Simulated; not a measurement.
# Ni4H2, r2SCAN +U: a self-consistent calculation at fixed positions

Program: an electronic-structure code (development build), plane waves with its own PAW datasets. The cell matches entry 1530161 of the Crystallography Open Database, at 1.048 times its volume per atom.

## Input

Lengths are in Å, energies in eV and positions fractional. Keys for the starting density, mixing and convergence are left out.

```yaml
crystal:
  lattice:
    - [1.34212, 2.324624, 0.0]
    - [-1.342119, 2.324624, 4.375218]
    - [2.684239, 0.0, 4.375218]
  atoms:
    - { symbol: Ni, position: [0.3695, 0.29717, 0.96383], spin: 2.0 }
    - { symbol: Ni, position: [0.8695, 0.79717, 0.46383], spin: 2.0 }
    - { symbol: Ni, position: [0.102, 0.23133, 0.56467], spin: 2.0 }
    - { symbol: Ni, position: [0.602, 0.73133, 0.06467], spin: 2.0 }
    - { symbol: H, position: [0.486, 0.514, 0.514] }
    - { symbol: H, position: [0.986, 0.014, 0.014] }
kpoints:
  mp_grid: { grid: [7, 5, 5], shift: [0.0, 0.5, 0.5] }
magnetization:
  spin_polarized: true
scf:
  occupations: { method: fermi_dirac }
hamiltonian:
  pseudopotentials: { kind: paw }
  xc: r2scan
  hubbard: { projectors: atomic, sites: [{ species: Ni, l: d, u_eff: 6.51 }] }
basis:
  ecutwfc: 500
```

## Result

- Free energy: -23405.5553 eV per cell, -3900.9259 eV per atom (its zero depends on the PAW datasets)
- Energy extrapolated to zero smearing: -23405.5436 eV per cell
- Valence electrons: 74
- k-points at the start of the run: 88
- Spin: collinear
- Total spin moment of the cell: about 3.9 μB

Electrons near each atom are the smooth valence density's integral over a sphere (radii in Å: Ni 1.38, H 0.66). The spheres may overlap, only waves up to 11 Å⁻¹ are summed, and the values aren't ionic charges. The spin moments are the program's own, from other spheres that don't overlap.

| Atom | Electrons | Spin moment, μB |
|---|---|---|
| Ni 1 | 17.69 | 0.89 |
| Ni 2 | 17.69 | 0.89 |
| Ni 3 | 17.70 | 0.89 |
| Ni 4 | 17.70 | 0.89 |
| H 5 | 0.72 | -0.01 |
| H 6 | 0.72 | -0.01 |

Long-wave Fourier components of the smooth valence density, as its integral over the cell times exp(-iG·r), in electrons:

| h k l | d, Å | Re | Im |
|---|---|---|---|
| 0 1 1 | 4.375 | 8.22 | -1.48 |
| 1 0 1 | 2.325 | -22.4 | 0.00 |
| 1 1 0 | 2.325 | -22.4 | 0.00 |
| 0 1 -1 | 2.325 | -22.7 | 0.00 |
| 0 2 2 | 2.188 | -40.4 | 15.1 |
| 1 1 2 | 2.053 | -38.0 | 6.88 |
| 1 2 1 | 2.053 | 34.7 | -6.27 |
| 1 0 -1 | 2.053 | -38.0 | -6.88 |
| 1 -1 0 | 2.053 | 34.7 | 6.27 |
| 0 2 0 | 2.053 | -37.9 | 6.86 |
| 0 0 2 | 2.053 | 35.4 | -6.40 |
| 1 2 3 | 1.593 | 10.1 | -3.77 |
| 1 3 2 | 1.593 | 21.8 | -8.17 |
| 1 -2 -1 | 1.593 | 21.8 | 8.17 |

This state isn't known to be the ground state.
